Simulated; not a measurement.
# PY, a composed functional: a self-consistent calculation at fixed positions

Program: an electronic-structure code (development build), plane waves with its own PAW datasets. The cell is a known structure type with other elements put in, at an estimated volume, with no exact symmetry. It was generated, and needn't be a real material.

## Input

Lengths are in Å, energies in eV and positions fractional. Keys for the starting density, mixing and convergence are left out.

```yaml
crystal:
  lattice:
    - [-0.00624039, 2.87522391, 2.88860106]
    - [2.87235651, -0.00079163, 2.8831523]
    - [2.87767937, 2.87509801, -0.00611449]
  atoms:
    - { symbol: P, position: [0.939069, 0.021399, 0.91146] }
    - { symbol: "Y", position: [0.492394, 0.443054, 0.526688] }
kpoints:
  mp_grid: { grid: [5, 5, 5], shift: [0.0, 0.0, 0.0] }
magnetization:
  spin_polarized: false
scf:
  occupations: { method: fermi_dirac }
  lower_state_search: "off"
hamiltonian:
  pseudopotentials: { kind: paw }
  xc:
    exchange: { pbe: { weight: 1.0, kappa: 0.571, mu: 0.1046 } }
    correlation: pbesol
basis:
  ecutwfc: 420
```

## Result

- Free energy: -4519.3536 eV per cell, -2259.6768 eV per atom (its zero depends on the PAW datasets)
- Energy extrapolated to zero smearing: -4519.3521 eV per cell
- Valence electrons: 16
- k-points at the start of the run: 63
- Spin: not polarised

Electrons near each atom are the smooth valence density's integral over a sphere (radii in Å: P 1.39, Y 1.40). The spheres may overlap, only waves up to 11 Å⁻¹ are summed, and the values aren't ionic charges.

| Atom | Electrons |
|---|---|
| P 1 | 4.65 |
| Y 2 | 8.96 |

Long-wave Fourier components of the smooth valence density, as its integral over the cell times exp(-iG·r), in electrons:

| h k l | d, Å | Re | Im |
|---|---|---|---|
| 1 0 0 | 3.331 | -3.74 | 0.59 |
| 0 0 1 | 3.331 | -3.86 | 2.23 |
| 0 1 0 | 3.323 | -3.23 | -2.38 |
| 1 1 1 | 3.321 | -4.13 | 0.28 |
| 1 1 0 | 2.889 | 6.27 | 2.39 |
| 0 1 1 | 2.878 | 6.44 | 1.64 |
| 1 0 1 | 2.876 | 5.79 | 0.78 |
| 1 0 -1 | 2.043 | 3.28 | 0.57 |
| 0 1 -1 | 2.038 | 2.79 | 1.23 |
| 2 1 1 | 2.038 | 2.90 | 1.14 |
| 1 2 1 | 2.035 | 2.73 | 1.88 |
| 1 -1 0 | 2.035 | 3.03 | -0.70 |
| 1 1 2 | 2.034 | 2.96 | 0.54 |
| 1 1 -1 | 1.743 | -1.79 | -1.18 |

This state isn't known to be the ground state.
